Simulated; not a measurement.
# TaCuN2, HSE06: a self-consistent calculation at fixed positions

Program: an electronic-structure code (development build), plane waves with its own PAW datasets. The cell is strained, with displaced atoms. It was generated, and needn't be a real material.

## Input

Lengths are in Å, energies in eV and positions fractional. Keys for the starting density, mixing and convergence are left out.

```yaml
crystal:
  lattice:
    - [3.175487, 0.001996, 0.029566]
    - [-1.586014, 2.759088, -0.020627]
    - [0.053648, -1.852563, 5.884633]
  atoms:
    - { symbol: Ta, position: [0.484506, 0.969351, 0.469722] }
    - { symbol: Cu, position: [0.015683, 0.009277, 0.986568], spin: 1.0 }
    - { symbol: "N", position: [0.086577, 0.188736, 0.331974] }
    - { symbol: "N", position: [0.876701, 0.739382, 0.643516] }
kpoints:
  mp_grid: { grid: [4, 4, 2], shift: [0, 0, 0] }
magnetization:
  spin_polarized: true
scf:
  occupations: { method: fermi_dirac }
hamiltonian:
  pseudopotentials: { kind: paw }
  xc: hse06
basis:
  ecutwfc: 420
```

## Result

The hybrid ran on the mesh above. Its free energy and density were then corrected to a 7×7×3 mesh, by adding the change that a PBE run showed between the two meshes.

- Free energy: -17326.4126 eV per cell, -4331.6032 eV per atom (its zero depends on the PAW datasets)
- Valence electrons: 42
- k-points at the start of the run: 20
- Spin: collinear, with every site's spin moment under 0.01 μB

Electrons near each atom are the smooth valence density's integral over a sphere (radii in Å: Ta 1.40, Cu 1.40, N 1.02). The spheres may overlap, only waves up to 11 Å⁻¹ are summed, and the values aren't ionic charges.

| Atom | Electrons |
|---|---|
| Ta 1 | 11.76 |
| Cu 2 | 18.50 |
| N 3 | 5.23 |
| N 4 | 5.06 |

Long-wave Fourier components of the smooth valence density, as its integral over the cell times exp(-iG·r), in electrons:

| h k l | d, Å | Re | Im |
|---|---|---|---|
| 0 0 1 | 5.880 | 2.07 | -0.84 |
| 0 0 2 | 2.940 | 17.6 | 4.38 |
| 0 1 -1 | 2.729 | 12.8 | -1.26 |
| 1 0 0 | 2.727 | 13.3 | -1.33 |
| 1 -1 0 | 2.710 | 12.9 | -0.53 |
| 1 -1 1 | 2.640 | 20.1 | 1.06 |
| 0 1 0 | 2.631 | 19.9 | 0.44 |
| 1 0 -1 | 2.618 | 19.2 | -2.93 |
| 1 0 1 | 2.351 | 12.2 | 0.12 |
| 0 1 -2 | 2.344 | 11.8 | -4.11 |
| 1 -1 -1 | 2.315 | 11.9 | -1.86 |
| 1 -1 2 | 2.189 | 3.74 | 0.21 |
| 0 1 1 | 2.169 | 4.22 | -2.53 |
| 1 0 -2 | 2.156 | 3.74 | -1.93 |

This state isn't known to be the ground state.
